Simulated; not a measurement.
# Bi2Ag2Cs4, HSE06: a self-consistent calculation at fixed positions

Program: an electronic-structure code (development build), plane waves with its own PAW datasets. The cell is a known structure type with other elements put in, at an estimated volume, with no exact symmetry. It was generated, and needn't be a real material.

## Input

Lengths are in Å, energies in eV and positions fractional. Keys for the starting density, mixing and convergence are left out.

```yaml
crystal:
  lattice:
    - [5.68108456, 4.62065707, 0.07748619]
    - [5.53539311, -4.43706566, 0.05694499]
    - [-0.08058246, -0.01551605, -6.46319748]
  atoms:
    - { symbol: Bi, position: [0.243286, 0.752564, 0.738664] }
    - { symbol: Bi, position: [0.766367, 0.218151, 0.252841] }
    - { symbol: Ag, position: [0.502921, 0.484157, 0.983999] }
    - { symbol: Ag, position: [0.510384, 0.491451, 0.511893] }
    - { symbol: Cs, position: [0.693004, 0.977869, 0.747048] }
    - { symbol: Cs, position: [0.312582, 0.00219, 0.240202] }
    - { symbol: Cs, position: [0.980159, 0.668465, 0.257365] }
    - { symbol: Cs, position: [0.009819, 0.33141, 0.765385] }
kpoints:
  mp_grid: { grid: [2, 2, 2], shift: [0, 0, 0] }
magnetization:
  spin_polarized: false
scf:
  occupations: { method: cold, width: 0.0554 }
hamiltonian:
  pseudopotentials: { kind: paw }
  xc: hse06
basis:
  ecutwfc: 420
```

## Result

The hybrid ran on the mesh above. Its free energy and density were then corrected to a 3×3×3 mesh, by adding the change that a PBE run showed between the two meshes.

- Free energy: -62693.7206 eV per cell, -7836.7151 eV per atom (its zero depends on the PAW datasets)
- Valence electrons: 104
- k-points at the start of the run: 8
- Spin: not polarised

Electrons near each atom are the smooth valence density's integral over a sphere (radii in Å: Bi 1.40, Ag 1.40, Cs 1.40). The spheres may overlap, only waves up to 11 Å⁻¹ are summed, and the values aren't ionic charges.

| Atom | Electrons |
|---|---|
| Bi 1 | 12.96 |
| Bi 2 | 12.94 |
| Ag 3 | 17.98 |
| Ag 4 | 17.99 |
| Cs 5 | 6.70 |
| Cs 6 | 6.70 |
| Cs 7 | 6.70 |
| Cs 8 | 6.70 |

Long-wave Fourier components of the smooth valence density, as its integral over the cell times exp(-iG·r), in electrons:

| h k l | d, Å | Re | Im |
|---|---|---|---|
| 1 0 0 | 7.158 | -24.2 | 1.96 |
| 0 1 0 | 6.935 | -24.9 | -1.56 |
| 0 0 1 | 6.462 | -0.57 | 2.96 |
| 1 1 0 | 5.605 | 45.8 | 2.22 |
| 1 0 -1 | 4.842 | -13.6 | 2.72 |
| 0 1 -1 | 4.756 | 14.0 | 2.89 |
| 1 0 1 | 4.752 | 13.8 | -3.92 |
| 0 1 1 | 4.700 | -13.6 | -6.94 |
| 1 -1 0 | 4.527 | 1.66 | -0.89 |
| 1 1 -1 | 4.286 | -1.10 | -2.16 |
| 1 1 1 | 4.184 | -1.35 | 2.98 |
| 1 -1 -1 | 3.715 | 12.7 | -2.28 |
| 1 -1 1 | 3.701 | -11.4 | 2.74 |
| 2 0 0 | 3.579 | 11.6 | -0.54 |

This state isn't known to be the ground state.
